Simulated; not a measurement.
# Fe4Si2O8, PBE +U: a self-consistent calculation at fixed positions

Program: an electronic-structure code (development build), plane waves with its own PAW datasets. The cell matches entry 9005823 of the Crystallography Open Database, at 1.018 times its volume per atom.

## Input

Lengths are in Å, energies in eV and positions fractional. Keys for the starting density, mixing and convergence are left out.

```yaml
crystal:
  lattice:
    - [0.0, 4.14977977, 4.14977977]
    - [4.14977977, 0.0, 4.14977977]
    - [4.14977977, 4.14977977, 0.0]
  atoms:
    - { symbol: Fe, position: [0.625, 0.625, 0.625], spin: 4.0 }
    - { symbol: Fe, position: [0.125, 0.625, 0.625], spin: 4.0 }
    - { symbol: Fe, position: [0.625, 0.625, 0.125], spin: -4.0 }
    - { symbol: Fe, position: [0.625, 0.125, 0.625], spin: -4.0 }
    - { symbol: Si, position: [0.0, 0.0, 0.0], spin: 0.0 }
    - { symbol: Si, position: [0.25, 0.25, 0.25], spin: 0.0 }
    - { symbol: O, position: [0.3658, 0.3658, 0.3658], spin: 0.0 }
    - { symbol: O, position: [0.3474, 0.8842, 0.8842], spin: 0.0 }
    - { symbol: O, position: [0.3658, 0.3658, 0.9026], spin: 0.0 }
    - { symbol: O, position: [0.8842, 0.3474, 0.8842], spin: 0.0 }
    - { symbol: O, position: [0.9026, 0.3658, 0.3658], spin: 0.0 }
    - { symbol: O, position: [0.8842, 0.8842, 0.8842], spin: 0.0 }
    - { symbol: O, position: [0.3658, 0.9026, 0.3658], spin: 0.0 }
    - { symbol: O, position: [0.8842, 0.8842, 0.3474], spin: 0.0 }
kpoints:
  mp_grid: { grid: [4, 4, 4], shift: [0.0, 0.0, 0.0] }
magnetization:
  spin_polarized: true
scf:
  occupations: { method: fermi_dirac }
hamiltonian:
  pseudopotentials: { kind: paw }
  xc: pbe
  hubbard:
    projectors: all-electron-ortho-atomic
    sites: [{ species: Fe, l: d, u_eff: 6.85 }]
basis:
  ecutwfc: 420
```

## Result

- Free energy: -23731.1975 eV per cell, -1695.0855 eV per atom (its zero depends on the PAW datasets)
- Energy extrapolated to zero smearing: -23731.1975 eV per cell
- Valence electrons: 120
- k-points at the start of the run: 18
- Spin: collinear
- Total spin moment of the cell: about 0.0 μB

Electrons near each atom are the smooth valence density's integral over a sphere (radii in Å: Fe 1.40, Si 1.40, O 0.95). The spheres may overlap, only waves up to 11 Å⁻¹ are summed, and the values aren't ionic charges. The spin moments are the program's own, from other spheres that don't overlap.

| Atom | Electrons | Spin moment, μB |
|---|---|---|
| Fe 1 | 15.35 | 3.51 |
| Fe 2 | 15.35 | 3.51 |
| Fe 3 | 15.35 | -3.51 |
| Fe 4 | 15.35 | -3.51 |
| Si 5 | 6.59 | 0.00 |
| Si 6 | 6.59 | 0.00 |
| O 7 | 5.85 | -0.02 |
| O 8 | 5.85 | -0.02 |
| O 9 | 5.85 | 0.02 |
| O 10 | 5.85 | 0.02 |
| O 11 | 5.85 | -0.02 |
| O 12 | 5.85 | -0.02 |
| O 13 | 5.85 | 0.02 |
| O 14 | 5.85 | 0.02 |

Long-wave Fourier components of the smooth valence density, as its integral over the cell times exp(-iG·r), in electrons:

| h k l | d, Å | Re | Im |
|---|---|---|---|
| 0 0 1 | 4.792 | -14.4 | 14.4 |
| 0 1 0 | 4.792 | -14.4 | 14.4 |
| 1 0 0 | 4.792 | -14.4 | 14.4 |
| 1 1 1 | 4.792 | -14.4 | -14.4 |
| 1 2 1 | 2.934 | 2.30 | 0.00 |
| 2 1 1 | 2.934 | 2.28 | 0.00 |
| 0 1 -1 | 2.934 | 2.28 | 0.00 |
| 1 0 -1 | 2.934 | 2.30 | 0.00 |
| 1 1 2 | 2.934 | 2.30 | 0.00 |
| 1 -1 0 | 2.934 | 2.30 | 0.00 |
| 0 1 2 | 2.502 | 15.4 | 15.4 |
| 0 2 1 | 2.502 | 15.4 | 15.4 |
| 1 0 2 | 2.502 | 15.4 | 15.4 |
| 1 1 -1 | 2.502 | 15.4 | -15.4 |

This state isn't known to be the ground state.
